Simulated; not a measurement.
# CrBr, PBE with spin-orbit coupling: a self-consistent calculation at fixed positions

Program: an electronic-structure code (development build), plane waves with its own PAW datasets. The cell is a known structure type with other elements put in, at an estimated volume. It was generated, and needn't be a real material.

## Input

Lengths are in Å, energies in eV and positions fractional. Keys for the starting density, mixing and convergence are left out.

```yaml
crystal:
  lattice:
    - [0.0, 2.92927587, 2.92927587]
    - [2.92927587, 0.0, 2.92927587]
    - [2.92927587, 2.92927587, 0.0]
  atoms:
    - { symbol: Cr, position: [0.0, 0.0, 0.0], spin: 3, spin_axis: [0.0, 0.70711, 0.70711] }
    - { symbol: Br, position: [0.25, 0.25, 0.25] }
kpoints:
  mp_grid: { grid: [5, 5, 5], shift: [0.0, 0.0, 0.0] }
magnetization:
  noncollinear: true
  spin_orbit: true
scf:
  occupations: { method: fermi_dirac, width: 0.0225 }
hamiltonian:
  pseudopotentials: { kind: paw_fr }
  xc: pbe
basis:
  ecutwfc: 420
```

## Result

- Free energy: -6160.7879 eV per cell, -3080.3940 eV per atom (its zero depends on the PAW datasets)
- Energy extrapolated to zero smearing: -6160.7868 eV per cell
- Valence electrons: 21
- k-points at the start of the run: 45
- Spin: spinor wavefunctions
- Total spin moment of the cell: about (0.0, 3.5, 3.5) μB

Electrons near each atom are the smooth valence density's integral over a sphere (radii in Å: Cr 1.40, Br 1.40). The spheres may overlap, only waves up to 11 Å⁻¹ are summed, and the values aren't ionic charges. The spin moments are the program's own, under a smooth weight round each atom that overlaps its neighbours', so an atom can show some of a neighbour's spin and they needn't add up to the total.

| Atom | Electrons | Spin moment (x, y, z), μB |
|---|---|---|
| Cr 1 | 13.15 | 0.00, 2.70, 2.70 |
| Br 2 | 6.27 | 0.00, 0.12, 0.12 |

Long-wave Fourier components of the smooth valence density, as its integral over the cell times exp(-iG·r), in electrons:

| h k l | d, Å | Re | Im |
|---|---|---|---|
| 0 0 1 | 3.382 | 10.1 | -3.45 |
| 0 1 0 | 3.382 | 10.1 | -3.45 |
| 1 0 0 | 3.382 | 10.1 | -3.45 |
| 1 1 1 | 3.382 | 10.1 | 3.45 |
| 0 1 1 | 2.929 | 6.62 | 0.00 |
| 1 0 1 | 2.929 | 6.62 | 0.00 |
| 1 1 0 | 2.929 | 6.62 | 0.00 |
| 0 1 -1 | 2.071 | 7.98 | 0.00 |
| 1 0 -1 | 2.071 | 7.98 | 0.00 |
| 1 1 2 | 2.071 | 7.98 | 0.00 |
| 1 2 1 | 2.071 | 7.98 | 0.00 |
| 1 -1 0 | 2.071 | 7.98 | 0.00 |
| 2 1 1 | 2.071 | 7.98 | 0.00 |
| 1 1 -1 | 1.766 | 5.85 | -0.27 |

This state isn't known to be the ground state.
